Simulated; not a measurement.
# Tl4Pt6S4, r2SCAN: a self-consistent calculation at fixed positions

Program: an electronic-structure code (development build), plane waves with its own PAW datasets. The cell is a known structure type with other elements put in, at an estimated volume. It was generated, and needn't be a real material.

## Input

Lengths are in Å, energies in eV and positions fractional. Keys for the starting density, mixing and convergence are left out.

```yaml
crystal:
  lattice:
    - [-4.14991, 4.14991, 4.14991]
    - [4.14991, -4.14991, 4.14991]
    - [4.14991, 4.14991, -4.14991]
  atoms:
    - { symbol: Tl, position: [0.5, 0.0, 0.4864] }
    - { symbol: Tl, position: [0.0136, 0.0136, 0.0136] }
    - { symbol: Tl, position: [0.0, 0.4864, 0.5] }
    - { symbol: Tl, position: [0.4864, 0.5, 0.0] }
    - { symbol: Pt, position: [0.25, 0.5367, 0.2867] }
    - { symbol: Pt, position: [0.75, 0.9633, 0.2133] }
    - { symbol: Pt, position: [0.2867, 0.25, 0.5367] }
    - { symbol: Pt, position: [0.2133, 0.75, 0.9633] }
    - { symbol: Pt, position: [0.5367, 0.2867, 0.25] }
    - { symbol: Pt, position: [0.9633, 0.2133, 0.75] }
    - { symbol: S, position: [0.9484, 0.5, 0.0] }
    - { symbol: S, position: [0.0, 0.9484, 0.5] }
    - { symbol: S, position: [0.5516, 0.5516, 0.5516] }
    - { symbol: S, position: [0.5, 0.0, 0.9484] }
kpoints:
  mp_grid: { grid: [3, 3, 3], shift: [0.5, 0.5, 0.5] }
magnetization:
  spin_polarized: false
scf:
  occupations: { method: fermi_dirac }
  lower_state_search: "off"
hamiltonian:
  pseudopotentials: { kind: paw }
  xc: r2scan
total_charge: -1
basis:
  ecutwfc: 500
```

## Result

- Free energy: -124670.0757 eV per cell, -8905.0054 eV per atom (its zero depends on the PAW datasets)
- Energy extrapolated to zero smearing: -124670.0212 eV per cell
- Valence electrons: 185
- k-points at the start of the run: 4
- Spin: not polarised

Electrons near each atom are the smooth valence density's integral over a sphere (radii in Å: Tl 1.40, Pt 1.40, S 1.32). The spheres may overlap, only waves up to 11 Å⁻¹ are summed, and the values aren't ionic charges.

| Atom | Electrons |
|---|---|
| Tl 1 | 11.36 |
| Tl 2 | 11.36 |
| Tl 3 | 11.36 |
| Tl 4 | 11.36 |
| Pt 5 | 17.23 |
| Pt 6 | 17.23 |
| Pt 7 | 17.23 |
| Pt 8 | 17.23 |
| Pt 9 | 17.23 |
| Pt 10 | 17.23 |
| S 11 | 5.67 |
| S 12 | 5.67 |
| S 13 | 5.67 |
| S 14 | 5.67 |

Long-wave Fourier components of the smooth valence density, as its integral over the cell times exp(-iG·r), in electrons:

| h k l | d, Å | Re | Im |
|---|---|---|---|
| 0 0 1 | 5.869 | 0.00 | -22.0 |
| 0 1 0 | 5.869 | 0.00 | -22.0 |
| 0 1 -1 | 5.869 | 0.00 | 22.0 |
| 1 0 0 | 5.869 | 0.00 | -22.0 |
| 1 0 -1 | 5.869 | 0.00 | -22.0 |
| 1 -1 0 | 5.869 | 0.00 | 22.0 |
| 1 1 -1 | 4.150 | -2.96 | 0.00 |
| 1 -1 1 | 4.150 | -2.96 | 0.00 |
| 1 -1 -1 | 4.150 | -2.96 | 0.00 |
| 0 1 1 | 3.388 | 10.1 | 25.8 |
| 0 1 -2 | 3.388 | 10.1 | 25.8 |
| 1 0 1 | 3.388 | 10.1 | 25.8 |
| 1 0 -2 | 3.388 | -10.1 | -25.8 |
| 1 -2 0 | 3.388 | 10.1 | 25.8 |

This state isn't known to be the ground state.
